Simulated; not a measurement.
# SrSnHGa, r2SCANh: a self-consistent calculation at fixed positions

Program: an electronic-structure code (development build), plane waves with its own PAW datasets. The cell matches entry 4124022 of the Crystallography Open Database, at 0.983 times its volume per atom.

## Input

Lengths are in Å, energies in eV and positions fractional. Keys for the starting density, mixing and convergence are left out.

```yaml
crystal:
  lattice:
    - [4.457644, 0.0, 0.0]
    - [-2.228822, 3.860438, 0.0]
    - [0.0, 0.0, 5.161954]
  atoms:
    - { symbol: Sr, position: [0.0, 0.0, 0.0] }
    - { symbol: Sn, position: [0.3333, 0.6667, 0.4521] }
    - { symbol: H, position: [0.6667, 0.3333, 0.9366] }
    - { symbol: Ga, position: [0.6667, 0.3333, 0.6006] }
kpoints:
  mp_grid: { grid: [3, 3, 2], shift: [0, 0, 0] }
magnetization:
  spin_polarized: false
scf:
  occupations: { method: fermi_dirac }
hamiltonian:
  pseudopotentials: { kind: paw }
  xc: r2scanh
basis:
  ecutwfc: 500
```

## Result

The hybrid ran on the mesh above. Its free energy and density were then corrected to a 5×5×4 mesh, by adding the change that an r2SCAN run showed between the two meshes.

- Free energy: -13401.5855 eV per cell, -3350.3964 eV per atom (its zero depends on the PAW datasets)
- Valence electrons: 38
- k-points at the start of the run: 8
- Spin: not polarised

Electrons near each atom are the smooth valence density's integral over a sphere (radii in Å: Sr 1.40, Sn 1.40, H 0.66, Ga 1.40). The spheres may overlap, only waves up to 11 Å⁻¹ are summed, and the values aren't ionic charges.

| Atom | Electrons |
|---|---|
| Sr 1 | 7.99 |
| Sn 2 | 12.38 |
| H 3 | 0.67 |
| Ga 4 | 12.16 |

Long-wave Fourier components of the smooth valence density, as its integral over the cell times exp(-iG·r), in electrons:

| h k l | d, Å | Re | Im |
|---|---|---|---|
| 0 0 1 | 5.162 | -11.9 | 3.62 |
| 0 1 0 | 3.860 | -4.64 | -0.99 |
| 1 0 0 | 3.860 | -4.64 | 0.99 |
| 1 -1 0 | 3.860 | -4.66 | -0.99 |
| 0 1 1 | 3.091 | 19.3 | -2.65 |
| 0 1 -1 | 3.091 | 4.97 | 0.54 |
| 1 0 1 | 3.091 | 4.97 | -0.54 |
| 1 0 -1 | 3.091 | 19.3 | 2.65 |
| 1 -1 1 | 3.091 | 19.3 | -2.66 |
| 1 -1 -1 | 3.091 | 4.98 | 0.54 |
| 0 0 2 | 2.581 | 12.5 | -3.54 |
| 1 1 0 | 2.229 | 16.9 | 0.00 |
| 1 -2 0 | 2.229 | 16.9 | 0.00 |
| 2 -1 0 | 2.229 | 16.9 | 0.00 |

This state isn't known to be the ground state.
